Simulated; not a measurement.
# GeBiYb3, PBE: a self-consistent calculation at fixed positions

Program: an electronic-structure code (development build), plane waves with its own PAW datasets. The cell is a known structure type with other elements put in, at an estimated volume. It was generated, and needn't be a real material.

## Input

Lengths are in Å, energies in eV and positions fractional. Keys for the starting density, mixing and convergence are left out.

```yaml
crystal:
  lattice:
    - [5.060389, 0.0, 0.0]
    - [0.0, 5.060389, 0.0]
    - [0.0, 0.0, 5.060389]
  atoms:
    - { symbol: Ge, position: [0.0, 0.0, 0.0] }
    - { symbol: Bi, position: [0.5, 0.5, 0.5] }
    - { symbol: Yb, position: [0.0, 0.5, 0.5] }
    - { symbol: Yb, position: [0.5, 0.0, 0.5] }
    - { symbol: Yb, position: [0.5, 0.5, 0.0] }
kpoints:
  mp_grid: { grid: [4, 4, 4], shift: [0.0, 0.0, 0.0] }
magnetization:
  spin_polarized: false
scf:
  occupations: { method: fermi_dirac }
  lower_state_search: "off"
hamiltonian:
  pseudopotentials: { kind: paw }
  xc: pbe
basis:
  ecutwfc: 420
```

## Result

- Free energy: -58071.9069 eV per cell, -11614.3814 eV per atom (its zero depends on the PAW datasets)
- Energy extrapolated to zero smearing: -58071.7408 eV per cell
- Valence electrons: 101
- k-points at the start of the run: 10
- Spin: not polarised

Electrons near each atom are the smooth valence density's integral over a sphere (radii in Å: Ge 1.40, Bi 1.40, Yb 1.40). The spheres may overlap, only waves up to 11 Å⁻¹ are summed, and the values aren't ionic charges.

| Atom | Electrons |
|---|---|
| Ge 1 | 12.63 |
| Bi 2 | 13.96 |
| Yb 3 | 22.35 |
| Yb 4 | 22.35 |
| Yb 5 | 22.35 |

Long-wave Fourier components of the smooth valence density, as its integral over the cell times exp(-iG·r), in electrons:

| h k l | d, Å | Re | Im |
|---|---|---|---|
| 0 0 1 | 5.060 | -20.2 | 0.00 |
| 0 1 0 | 5.060 | -20.2 | 0.00 |
| 1 0 0 | 5.060 | -20.2 | 0.00 |
| 0 1 1 | 3.578 | 2.12 | 0.00 |
| 0 1 -1 | 3.578 | 2.12 | 0.00 |
| 1 0 1 | 3.578 | 2.12 | 0.00 |
| 1 0 -1 | 3.578 | 2.12 | 0.00 |
| 1 1 0 | 3.578 | 2.12 | 0.00 |
| 1 -1 0 | 3.578 | 2.12 | 0.00 |
| 1 1 1 | 2.922 | 50.3 | 0.00 |
| 1 1 -1 | 2.922 | 50.3 | 0.00 |
| 1 -1 1 | 2.922 | 50.3 | 0.00 |
| 1 -1 -1 | 2.922 | 50.3 | 0.00 |
| 0 0 2 | 2.530 | 59.0 | 0.00 |

This state isn't known to be the ground state.
